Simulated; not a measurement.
# CoFe, PBE: a self-consistent calculation at fixed positions

Program: an electronic-structure code (development build), plane waves with its own PAW datasets. The cell is a known structure type with other elements put in, at an estimated volume, with no exact symmetry. It was generated, and needn't be a real material.

## Input

Lengths are in Å, energies in eV and positions fractional. Keys for the starting density, mixing and convergence are left out.

```yaml
crystal:
  lattice:
    - [2.50969007, 0.13122022, 0.00698103]
    - [-1.28740671, 2.23343064, -0.03619151]
    - [-0.10765565, -0.04087633, 4.14216337]
  atoms:
    - { symbol: Co, position: [0.349709804, 0.662285228, 0.266049995], spin: 2.27, spin_axis: [0.0, 0.0, 1.0] }
    - { symbol: Fe, position: [0.636317515, 0.337630597, 0.728606953], spin: 3.02, spin_axis: [0.86603, 0.0, -0.5] }
kpoints:
  mp_grid: { grid: [8, 8, 4], shift: [0.0, 0.5, 0.0] }
magnetization:
  noncollinear: true
  spin_orbit: false
scf:
  occupations: { method: gaussian, width: 0.1693 }
hamiltonian:
  pseudopotentials: { kind: paw }
  xc: pbe
basis:
  ecutwfc: 420
```

## Result

The moments were held by a constraint that the input above leaves out: spin_locking {"lock_directions": true}.

- Free energy: -9606.0619 eV per cell, -4803.0309 eV per atom (its zero depends on the PAW datasets)
- Energy extrapolated to zero smearing: -9606.0361 eV per cell
- Valence electrons: 33
- k-points at the start of the run: 128
- Spin: spinor wavefunctions
- Total spin moment of the cell: about (1.9, 0.0, 0.1) μB

Electrons near each atom are the smooth valence density's integral over a sphere (radii in Å: Co 1.39, Fe 1.40). The spheres may overlap, only waves up to 11 Å⁻¹ are summed, and the values aren't ionic charges. The spin moments are the program's own, under a smooth weight round each atom that overlaps its neighbours', so an atom can show some of a neighbour's spin and they needn't add up to the total.

| Atom | Electrons | Spin moment (x, y, z), μB |
|---|---|---|
| Co 1 | 16.88 | 0.01, 0.00, 1.13 |
| Fe 2 | 15.88 | 1.81, 0.00, -1.05 |

Long-wave Fourier components of the smooth valence density, as its integral over the cell times exp(-iG·r), in electrons:

| h k l | d, Å | Re | Im |
|---|---|---|---|
| 0 0 1 | 4.141 | -3.23 | -1.16 |
| 0 1 0 | 2.297 | -10.5 | 1.00 |
| 1 0 0 | 2.239 | -12.2 | -1.46 |
| 1 -1 0 | 2.169 | -6.58 | 0.83 |
| 0 0 2 | 2.071 | -17.9 | -0.33 |
| 0 1 -1 | 2.029 | -14.2 | -0.49 |
| 1 0 -1 | 1.996 | 15.2 | -0.20 |
| 0 1 1 | 1.990 | 16.1 | 0.76 |
| 1 0 1 | 1.944 | -12.3 | 0.09 |
| 1 -1 -1 | 1.929 | -15.4 | -0.94 |
| 1 -1 1 | 1.915 | 16.6 | 1.28 |
| 0 1 -2 | 1.556 | 9.63 | -1.11 |
| 1 0 -2 | 1.545 | 5.68 | 1.08 |
| 0 1 2 | 1.521 | 4.15 | -0.93 |
